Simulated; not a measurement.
# K2Cu2Ge2Se8, a composed functional: a self-consistent calculation at fixed positions

Program: an electronic-structure code (development build), plane waves with its own PAW datasets. The cell is a known structure type with other elements put in, at an estimated volume. It was generated, and needn't be a real material.

## Input

Lengths are in Å, energies in eV and positions fractional. Keys for the starting density, mixing and convergence are left out.

```yaml
crystal:
  lattice:
    - [-10.855117, 0.0, 0.0]
    - [0.0, -5.320502, 3.223598]
    - [0.0, 5.320502, 3.223598]
  atoms:
    - { symbol: K, position: [0.0, 0.99968, 0.99968] }
    - { symbol: K, position: [0.5, 0.99968, 0.99968] }
    - { symbol: Cu, position: [0.75, 0.60214, 0.26426] }
    - { symbol: Cu, position: [0.25, 0.26426, 0.60214] }
    - { symbol: Ge, position: [0.75, 0.26324, 0.69656] }
    - { symbol: Ge, position: [0.25, 0.69656, 0.26324] }
    - { symbol: Se, position: [0.41699, 0.92513, 0.46627] }
    - { symbol: Se, position: [0.58301, 0.46627, 0.92513] }
    - { symbol: Se, position: [0.08301, 0.92513, 0.46627] }
    - { symbol: Se, position: [0.91699, 0.46627, 0.92513] }
    - { symbol: Se, position: [0.75, 0.89248, 0.69392] }
    - { symbol: Se, position: [0.25, 0.69392, 0.89248] }
    - { symbol: Se, position: [0.75, 0.18434, 0.30746] }
    - { symbol: Se, position: [0.25, 0.30746, 0.18434] }
kpoints:
  mp_grid: { grid: [2, 3, 3], shift: [0.0, 0.5, 0.5] }
magnetization:
  spin_polarized: false
scf:
  occupations: { method: methfessel_paxton, width: 0.0182 }
  lower_state_search: "off"
hamiltonian:
  pseudopotentials: { kind: paw }
  xc: { exchange: r2scan, correlation: pbesol }
total_charge: 1
basis:
  ecutwfc: 500
```

## Result

- Free energy: -68862.4915 eV per cell, -4918.7494 eV per atom (its zero depends on the PAW datasets)
- Energy extrapolated to zero smearing: -68862.4911 eV per cell
- Valence electrons: 211
- k-points at the start of the run: 8
- Spin: not polarised

Electrons near each atom are the smooth valence density's integral over a sphere (radii in Å: K 1.40, Cu 1.40, Ge 1.40, Se 1.40). The spheres may overlap, only waves up to 11 Å⁻¹ are summed, and the values aren't ionic charges.

| Atom | Electrons |
|---|---|
| K 1 | 7.89 |
| K 2 | 7.89 |
| Cu 3 | 18.17 |
| Cu 4 | 18.17 |
| Ge 5 | 13.40 |
| Ge 6 | 13.40 |
| Se 7 | 14.98 |
| Se 8 | 14.98 |
| Se 9 | 14.98 |
| Se 10 | 14.98 |
| Se 11 | 15.04 |
| Se 12 | 15.04 |
| Se 13 | 15.01 |
| Se 14 | 15.01 |

Long-wave Fourier components of the smooth valence density, as its integral over the cell times exp(-iG·r), in electrons:

| h k l | d, Å | Re | Im |
|---|---|---|---|
| 0 0 1 | 5.514 | -1.49 | -4.73 |
| 0 1 0 | 5.514 | -1.49 | -4.73 |
| 2 0 0 | 5.428 | -72.0 | 0.00 |
| 0 1 -1 | 5.321 | -50.6 | 0.00 |
| 1 0 1 | 4.916 | -8.89 | 8.90 |
| 1 0 -1 | 4.916 | 8.89 | 8.90 |
| 1 1 0 | 4.916 | 8.89 | -8.90 |
| 1 -1 0 | 4.916 | -8.89 | -8.90 |
| 1 1 -1 | 4.777 | 18.9 | 0.00 |
| 1 -1 1 | 4.777 | -18.9 | 0.00 |
| 2 0 1 | 3.868 | 23.8 | 13.5 |
| 2 0 -1 | 3.868 | 23.8 | -13.5 |
| 2 1 0 | 3.868 | 23.8 | 13.5 |
| 2 -1 0 | 3.868 | 23.8 | -13.5 |

This state isn't known to be the ground state.
